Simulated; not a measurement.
# In4O8Cd2, r2SCAN: a self-consistent calculation at fixed positions

Program: an electronic-structure code (development build), plane waves with its own PAW datasets. The cell matches entry 8104161 of the Crystallography Open Database, at 0.993 times its volume per atom.

## Input

Lengths are in Å, energies in eV and positions fractional. Keys for the starting density, mixing and convergence are left out.

```yaml
crystal:
  lattice:
    - [0.0, 4.571984, 4.571984]
    - [4.571984, 0.0, 4.571984]
    - [4.571984, 4.571984, 0.0]
  atoms:
    - { symbol: In, position: [0.625, 0.625, 0.625] }
    - { symbol: In, position: [0.125, 0.625, 0.625] }
    - { symbol: In, position: [0.625, 0.625, 0.125] }
    - { symbol: In, position: [0.625, 0.125, 0.625] }
    - { symbol: O, position: [0.865, 0.865, 0.865] }
    - { symbol: O, position: [0.845, 0.385, 0.385] }
    - { symbol: O, position: [0.865, 0.865, 0.405] }
    - { symbol: O, position: [0.385, 0.845, 0.385] }
    - { symbol: O, position: [0.405, 0.865, 0.865] }
    - { symbol: O, position: [0.385, 0.385, 0.385] }
    - { symbol: O, position: [0.865, 0.405, 0.865] }
    - { symbol: O, position: [0.385, 0.385, 0.845] }
    - { symbol: Cd, position: [0.0, 0.0, 0.0] }
    - { symbol: Cd, position: [0.25, 0.25, 0.25] }
kpoints:
  mp_grid: { grid: [4, 4, 4], shift: [0.0, 0.0, 0.0] }
magnetization:
  spin_polarized: false
scf:
  occupations: { method: fermi_dirac }
  lower_state_search: "off"
hamiltonian:
  pseudopotentials: { kind: paw }
  xc: r2scan
basis:
  ecutwfc: 500
```

## Result

- Free energy: -43535.0471 eV per cell, -3109.6462 eV per atom (its zero depends on the PAW datasets)
- Energy extrapolated to zero smearing: -43535.0470 eV per cell
- Valence electrons: 140
- k-points at the start of the run: 8
- Spin: not polarised

Electrons near each atom are the smooth valence density's integral over a sphere (radii in Å: In 1.40, O 0.95, Cd 1.40). The spheres may overlap, only waves up to 11 Å⁻¹ are summed, and the values aren't ionic charges.

| Atom | Electrons |
|---|---|
| In 1 | 11.59 |
| In 2 | 11.59 |
| In 3 | 11.59 |
| In 4 | 11.59 |
| O 5 | 5.71 |
| O 6 | 5.71 |
| O 7 | 5.71 |
| O 8 | 5.71 |
| O 9 | 5.71 |
| O 10 | 5.71 |
| O 11 | 5.71 |
| O 12 | 5.71 |
| Cd 13 | 18.87 |
| Cd 14 | 18.87 |

Long-wave Fourier components of the smooth valence density, as its integral over the cell times exp(-iG·r), in electrons:

| h k l | d, Å | Re | Im |
|---|---|---|---|
| 0 0 1 | 5.279 | -0.53 | 0.53 |
| 0 1 0 | 5.279 | -0.53 | 0.53 |
| 1 0 0 | 5.279 | -0.53 | 0.53 |
| 1 1 1 | 5.279 | -0.53 | -0.53 |
| 0 1 -1 | 3.233 | 28.8 | 0.00 |
| 1 0 -1 | 3.233 | 28.8 | 0.00 |
| 1 1 2 | 3.233 | 28.8 | 0.00 |
| 1 2 1 | 3.233 | 28.8 | 0.00 |
| 1 -1 0 | 3.233 | 28.8 | 0.00 |
| 2 1 1 | 3.233 | 28.8 | 0.00 |
| 0 1 2 | 2.757 | 21.8 | 21.8 |
| 0 2 1 | 2.757 | 21.8 | 21.8 |
| 1 0 2 | 2.757 | 21.8 | 21.8 |
| 1 1 -1 | 2.757 | 21.8 | -21.8 |

This state isn't known to be the ground state.
